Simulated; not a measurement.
# O4TaPr2, PBE +U: a self-consistent calculation at fixed positions

Program: an electronic-structure code (development build), plane waves with its own PAW datasets. The cell is a known structure type with other elements put in, at an estimated volume. It was generated, and needn't be a real material.

## Input

Lengths are in Å, energies in eV and positions fractional. Keys for the starting density, mixing and convergence are left out.

```yaml
crystal:
  lattice:
    - [0.0, 4.01666657, 0.0]
    - [4.01666657, 0.0, 0.0]
    - [2.00833329, 2.00833329, -6.20591172]
  atoms:
    - { symbol: O, position: [0.5, 0.0, 0.0] }
    - { symbol: O, position: [0.0, 0.5, 0.0] }
    - { symbol: O, position: [0.75, 0.25, 0.5] }
    - { symbol: O, position: [0.25, 0.75, 0.5] }
    - { symbol: Ta, position: [0.0, 0.0, 0.0] }
    - { symbol: Pr, position: [0.3531, 0.3531, 0.2938] }
    - { symbol: Pr, position: [0.6469, 0.6469, 0.7062] }
kpoints:
  mp_grid: { grid: [5, 5, 3], shift: [0.5, 0.5, 0.5] }
magnetization:
  spin_polarized: true
scf:
  occupations: { method: methfessel_paxton, width: 0.0159 }
hamiltonian:
  pseudopotentials: { kind: paw }
  xc: pbe
  hubbard: { projectors: atomic, sites: [{ species: Pr, l: f, u_eff: 4.07 }] }
basis:
  ecutwfc: 420
```

## Result

- Free energy: -26078.2191 eV per cell, -3725.4599 eV per atom (its zero depends on the PAW datasets)
- Energy extrapolated to zero smearing: -26078.2191 eV per cell
- Valence electrons: 63
- k-points at the start of the run: 38 (the crystal's symmetry wasn't imposed)
- Spin: collinear
- Total spin moment of the cell: about 3.2 μB

Electrons near each atom are the smooth valence density's integral over a sphere (radii in Å: O 0.95, Ta 1.40, Pr 1.40). The spheres may overlap, only waves up to 11 Å⁻¹ are summed, and the values aren't ionic charges. The spin moments are the program's own, from other spheres that don't overlap.

| Atom | Electrons | Spin moment, μB |
|---|---|---|
| O 1 | 5.79 | 0.01 |
| O 2 | 5.79 | 0.01 |
| O 3 | 5.68 | -0.05 |
| O 4 | 5.68 | -0.05 |
| Ta 5 | 11.73 | -0.24 |
| Pr 6 | 10.47 | 1.86 |
| Pr 7 | 10.47 | 1.86 |

Long-wave Fourier components of the smooth valence density, as its integral over the cell times exp(-iG·r), in electrons:

| h k l | d, Å | Re | Im |
|---|---|---|---|
| 0 0 1 | 6.206 | 4.87 | 0.00 |
| 0 1 1 | 3.821 | -0.64 | 0.00 |
| 1 0 1 | 3.821 | -0.62 | 0.00 |
| 0 1 0 | 3.821 | -0.61 | 0.00 |
| 1 0 0 | 3.821 | -0.64 | 0.00 |
| 0 0 2 | 3.103 | 14.9 | 0.00 |
| 0 1 2 | 2.882 | 16.0 | 0.00 |
| 1 0 2 | 2.882 | 16.0 | 0.00 |
| 0 1 -1 | 2.882 | 16.1 | 0.00 |
| 1 0 -1 | 2.882 | 16.0 | 0.00 |
| 1 1 1 | 2.840 | -0.78 | 0.00 |
| 1 -1 0 | 2.840 | -0.75 | 0.00 |
| 1 1 2 | 2.583 | 3.18 | 0.00 |
| 1 -1 1 | 2.583 | 3.19 | 0.00 |

This state isn't known to be the ground state. An open f shell has many self-consistent states, and a run often ends in a higher one.
